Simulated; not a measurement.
# Rb2KF6Cr, revPBE: a self-consistent calculation at fixed positions

Program: an electronic-structure code (development build), plane waves with its own PAW datasets. The cell is a known structure type with other elements put in, at an estimated volume. It was generated, and needn't be a real material.

## Input

Lengths are in Å, energies in eV and positions fractional. Keys for the starting density, mixing and convergence are left out.

```yaml
crystal:
  lattice:
    - [0.0, 4.434774, 4.434774]
    - [4.434774, 0.0, 4.434774]
    - [4.434774, 4.434774, 0.0]
  atoms:
    - { symbol: Rb, position: [0.25, 0.25, 0.25] }
    - { symbol: Rb, position: [0.75, 0.75, 0.75] }
    - { symbol: K, position: [0.5, 0.5, 0.5] }
    - { symbol: F, position: [0.78, 0.22, 0.22] }
    - { symbol: F, position: [0.22, 0.78, 0.22] }
    - { symbol: F, position: [0.22, 0.78, 0.78] }
    - { symbol: F, position: [0.78, 0.22, 0.78] }
    - { symbol: F, position: [0.22, 0.22, 0.78] }
    - { symbol: F, position: [0.78, 0.78, 0.22] }
    - { symbol: Cr, position: [0.0, 0.0, 0.0] }
kpoints:
  mp_grid: { grid: [4, 4, 4], shift: [0.0, 0.0, 0.0] }
magnetization:
  spin_polarized: false
scf:
  occupations: { method: fermi_dirac }
  lower_state_search: "off"
hamiltonian:
  pseudopotentials: { kind: paw }
  xc: revpbe
basis:
  ecutwfc: 420
```

## Result

- Free energy: -16334.7753 eV per cell, -1633.4775 eV per atom (its zero depends on the PAW datasets)
- Energy extrapolated to zero smearing: -16334.5692 eV per cell
- Valence electrons: 83
- k-points at the start of the run: 8
- Spin: not polarised

Electrons near each atom are the smooth valence density's integral over a sphere (radii in Å: Rb 1.40, K 1.40, F 0.96, Cr 1.40). The spheres may overlap, only waves up to 11 Å⁻¹ are summed, and the values aren't ionic charges.

| Atom | Electrons |
|---|---|
| Rb 1 | 7.46 |
| Rb 2 | 7.46 |
| K 3 | 7.95 |
| F 4 | 6.72 |
| F 5 | 6.72 |
| F 6 | 6.72 |
| F 7 | 6.72 |
| F 8 | 6.72 |
| F 9 | 6.72 |
| Cr 10 | 14.01 |

Long-wave Fourier components of the smooth valence density, as its integral over the cell times exp(-iG·r), in electrons:

| h k l | d, Å | Re | Im |
|---|---|---|---|
| 0 0 1 | 5.121 | 12.0 | 0.00 |
| 0 1 0 | 5.121 | 12.0 | 0.00 |
| 1 0 0 | 5.121 | 12.0 | 0.00 |
| 1 1 1 | 5.121 | 12.0 | 0.00 |
| 0 1 1 | 4.435 | 19.4 | 0.00 |
| 1 0 1 | 4.435 | 19.4 | 0.00 |
| 1 1 0 | 4.435 | 19.4 | 0.00 |
| 1 2 1 | 3.136 | 13.9 | 0.00 |
| 2 1 1 | 3.136 | 13.9 | 0.00 |
| 0 1 -1 | 3.136 | 13.9 | 0.00 |
| 1 0 -1 | 3.136 | 13.9 | 0.00 |
| 1 1 2 | 3.136 | 13.9 | 0.00 |
| 1 -1 0 | 3.136 | 13.9 | 0.00 |
| 0 1 2 | 2.674 | 2.33 | 0.00 |

This state isn't known to be the ground state.
